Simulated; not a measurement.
# Zn2Te2Ca, LDA: a self-consistent calculation at fixed positions

Program: an electronic-structure code (development build), plane waves with its own PAW datasets. The cell is a known structure type with other elements put in, at an estimated volume, with no exact symmetry. It was generated, and needn't be a real material.

## Input

Lengths are in Å, energies in eV and positions fractional. Keys for the starting density, mixing and convergence are left out.

```yaml
crystal:
  lattice:
    - [2.23020735, 3.93216784, -0.06544396]
    - [-2.44673976, 4.05718277, -0.17975257]
    - [0.19351438, -0.23965632, 7.60200521]
  atoms:
    - { symbol: Zn, position: [0.349806, 0.297185, 0.623076] }
    - { symbol: Zn, position: [0.623868, 0.66594, 0.352417] }
    - { symbol: Te, position: [0.322961, 0.348852, 0.262219] }
    - { symbol: Te, position: [0.675049, 0.67362, 0.727171] }
    - { symbol: Ca, position: [0.001322, 0.041615, 0.008581] }
kpoints:
  mp_grid: { grid: [5, 5, 3], shift: [0.0, 0.5, 0.5] }
magnetization:
  spin_polarized: false
scf:
  occupations: { method: gaussian, width: 0.0381 }
hamiltonian:
  pseudopotentials: { kind: paw }
  xc: lda
basis:
  ecutwfc: 420
```

## Result

- Free energy: -21921.0012 eV per cell, -4384.2002 eV per atom (its zero depends on the PAW datasets)
- Energy extrapolated to zero smearing: -21921.0000 eV per cell
- Valence electrons: 66
- k-points at the start of the run: 38
- Spin: not polarised

Electrons near each atom are the smooth valence density's integral over a sphere (radii in Å: Zn 1.40, Te 1.40, Ca 1.40). The spheres may overlap, only waves up to 11 Å⁻¹ are summed, and the values aren't ionic charges.

| Atom | Electrons |
|---|---|
| Zn 1 | 11.15 |
| Zn 2 | 11.21 |
| Te 3 | 14.20 |
| Te 4 | 14.12 |
| Ca 5 | 8.35 |

Long-wave Fourier components of the smooth valence density, as its integral over the cell times exp(-iG·r), in electrons:

| h k l | d, Å | Re | Im |
|---|---|---|---|
| 0 0 1 | 7.585 | -9.18 | -1.72 |
| 0 1 0 | 4.121 | -13.3 | -1.82 |
| 1 1 0 | 3.985 | -13.8 | -2.68 |
| 1 0 0 | 3.940 | -16.0 | -1.16 |
| 0 0 2 | 3.792 | -17.8 | -2.57 |
| 0 1 -1 | 3.738 | 18.4 | -3.73 |
| 1 1 -1 | 3.619 | 6.87 | 2.46 |
| 0 1 1 | 3.515 | 6.15 | 1.99 |
| 1 0 1 | 3.511 | 6.37 | 1.80 |
| 1 0 -1 | 3.482 | 23.4 | -0.28 |
| 1 1 1 | 3.443 | 17.9 | -4.50 |
| 0 1 -2 | 2.898 | 27.1 | -2.24 |
| 1 1 -2 | 2.834 | 3.96 | -3.10 |
| 1 0 2 | 2.747 | 5.64 | -2.32 |

This state isn't known to be the ground state.
